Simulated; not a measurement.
# NiP, r2SCAN0: a self-consistent calculation at fixed positions

Program: an electronic-structure code (development build), plane waves with its own PAW datasets. The cell is a known structure type with other elements put in, at an estimated volume. It was generated, and needn't be a real material.

## Input

Lengths are in Å, energies in eV and positions fractional. Keys for the starting density, mixing and convergence are left out.

```yaml
crystal:
  lattice:
    - [0.0, 2.58329663, 2.58329663]
    - [2.58329663, 0.0, 2.58329663]
    - [2.58329663, 2.58329663, 0.0]
  atoms:
    - { symbol: Ni, position: [0.0, 0.0, 0.0], spin: 2.0 }
    - { symbol: P, position: [0.25, 0.25, 0.25], spin: 0.0 }
kpoints:
  mp_grid: { grid: [6, 6, 6], shift: [0, 0, 0] }
magnetization:
  spin_polarized: true
scf:
  occupations: { method: fermi_dirac, width: 0.1404 }
hamiltonian:
  pseudopotentials: { kind: paw }
  xc: r2scan0
basis:
  ecutwfc: 500
```

## Result

- Free energy: -6600.9298 eV per cell, -3300.4649 eV per atom (its zero depends on the PAW datasets)
- Energy extrapolated to zero smearing: -6600.9146 eV per cell
- Valence electrons: 23
- k-points at the start of the run: 16
- Spin: collinear
- Total spin moment of the cell: about 0.8 μB

Electrons near each atom are the smooth valence density's integral over a sphere (radii in Å: Ni 1.38, P 1.39). The spheres may overlap, only waves up to 11 Å⁻¹ are summed, and the values aren't ionic charges. The spin moments are the program's own, from other spheres that don't overlap.

| Atom | Electrons | Spin moment, μB |
|---|---|---|
| Ni 1 | 17.87 | 0.86 |
| P 2 | 4.74 | -0.07 |

Long-wave Fourier components of the smooth valence density, as its integral over the cell times exp(-iG·r), in electrons:

| h k l | d, Å | Re | Im |
|---|---|---|---|
| 0 0 1 | 2.983 | 13.5 | -1.71 |
| 0 1 0 | 2.983 | 13.6 | -1.65 |
| 1 0 0 | 2.983 | 13.5 | -1.71 |
| 1 1 1 | 2.983 | 13.5 | 1.71 |
| 0 1 1 | 2.583 | 11.4 | 0.03 |
| 1 0 1 | 2.583 | 11.4 | -0.03 |
| 1 1 0 | 2.583 | 11.4 | 0.03 |
| 0 1 -1 | 1.827 | 9.81 | -0.02 |
| 1 0 -1 | 1.827 | 9.73 | 0.00 |
| 1 1 2 | 1.827 | 9.73 | 0.00 |
| 1 2 1 | 1.827 | 9.81 | -0.02 |
| 1 -1 0 | 1.827 | 9.81 | 0.02 |
| 2 1 1 | 1.827 | 9.73 | 0.00 |
| 0 1 2 | 1.558 | 8.11 | -0.16 |

This state isn't known to be the ground state.
